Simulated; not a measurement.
# Ir4P8, revPBE: a self-consistent calculation at fixed positions

Program: an electronic-structure code (development build), plane waves with its own PAW datasets. The cell is a known structure type with other elements put in, then strained and with its atoms displaced. It was generated, and needn't be a real material.

## Input

Lengths are in Å, energies in eV and positions fractional. Keys for the starting density, mixing and convergence are left out.

```yaml
crystal:
  lattice:
    - [5.491764, 0.108095, -0.017267]
    - [0.108095, 5.407996, -0.126643]
    - [-0.017267, -0.126643, 5.287052]
  atoms:
    - { symbol: Ir, position: [0.00551, 0.980976, 0.984975] }
    - { symbol: Ir, position: [0.49108, 0.024346, 0.492844] }
    - { symbol: Ir, position: [0.521675, 0.491701, 0.97029] }
    - { symbol: Ir, position: [0.976047, 0.527533, 0.52571] }
    - { symbol: P, position: [0.353388, 0.368481, 0.358413] }
    - { symbol: P, position: [0.106873, 0.625499, 0.852966] }
    - { symbol: P, position: [0.895894, 0.131198, 0.647881] }
    - { symbol: P, position: [0.651178, 0.836641, 0.133457] }
    - { symbol: P, position: [0.620673, 0.661317, 0.619652] }
    - { symbol: P, position: [0.917066, 0.335044, 0.143393] }
    - { symbol: P, position: [0.115126, 0.887582, 0.342706] }
    - { symbol: P, position: [0.318917, 0.119518, 0.876562] }
kpoints:
  mp_grid: { grid: [4, 4, 4], shift: [0.0, 0.5, 0.5] }
magnetization:
  spin_polarized: false
scf:
  occupations: { method: methfessel_paxton, width: 0.024 }
  lower_state_search: "off"
hamiltonian:
  pseudopotentials: { kind: paw }
  xc: revpbe
basis:
  ecutwfc: 420
```

## Result

- Free energy: -53837.4470 eV per cell, -4486.4539 eV per atom (its zero depends on the PAW datasets)
- Energy extrapolated to zero smearing: -53837.4470 eV per cell
- Valence electrons: 108
- k-points at the start of the run: 32
- Spin: not polarised

Electrons near each atom are the smooth valence density's integral over a sphere (radii in Å: Ir 1.40, P 1.39). The spheres may overlap, only waves up to 11 Å⁻¹ are summed, and the values aren't ionic charges.

| Atom | Electrons |
|---|---|
| Ir 1 | 17.94 |
| Ir 2 | 16.91 |
| Ir 3 | 16.67 |
| Ir 4 | 17.28 |
| P 5 | 5.27 |
| P 6 | 6.41 |
| P 7 | 5.57 |
| P 8 | 5.37 |
| P 9 | 5.78 |
| P 10 | 5.48 |
| P 11 | 5.62 |
| P 12 | 5.75 |

Long-wave Fourier components of the smooth valence density, as its integral over the cell times exp(-iG·r), in electrons:

| h k l | d, Å | Re | Im |
|---|---|---|---|
| 1 0 0 | 5.489 | 3.09 | 1.40 |
| 0 1 0 | 5.400 | 0.93 | 1.46 |
| 0 0 1 | 5.283 | 0.17 | 5.06 |
| 1 1 0 | 3.928 | -1.20 | -0.28 |
| 0 1 -1 | 3.869 | 1.04 | 3.89 |
| 1 0 -1 | 3.816 | 2.02 | -2.00 |
| 1 0 1 | 3.797 | 0.80 | 1.24 |
| 1 -1 0 | 3.776 | 3.16 | -8.61 |
| 0 1 1 | 3.690 | -0.69 | -3.04 |
| 1 1 -1 | 3.211 | 36.8 | -3.15 |
| 1 -1 1 | 3.116 | 36.9 | 2.79 |
| 1 1 1 | 3.096 | 36.6 | 0.04 |
| 1 -1 -1 | 3.030 | 33.9 | 0.63 |
| 2 0 0 | 2.744 | 35.6 | 0.13 |

This state isn't known to be the ground state.
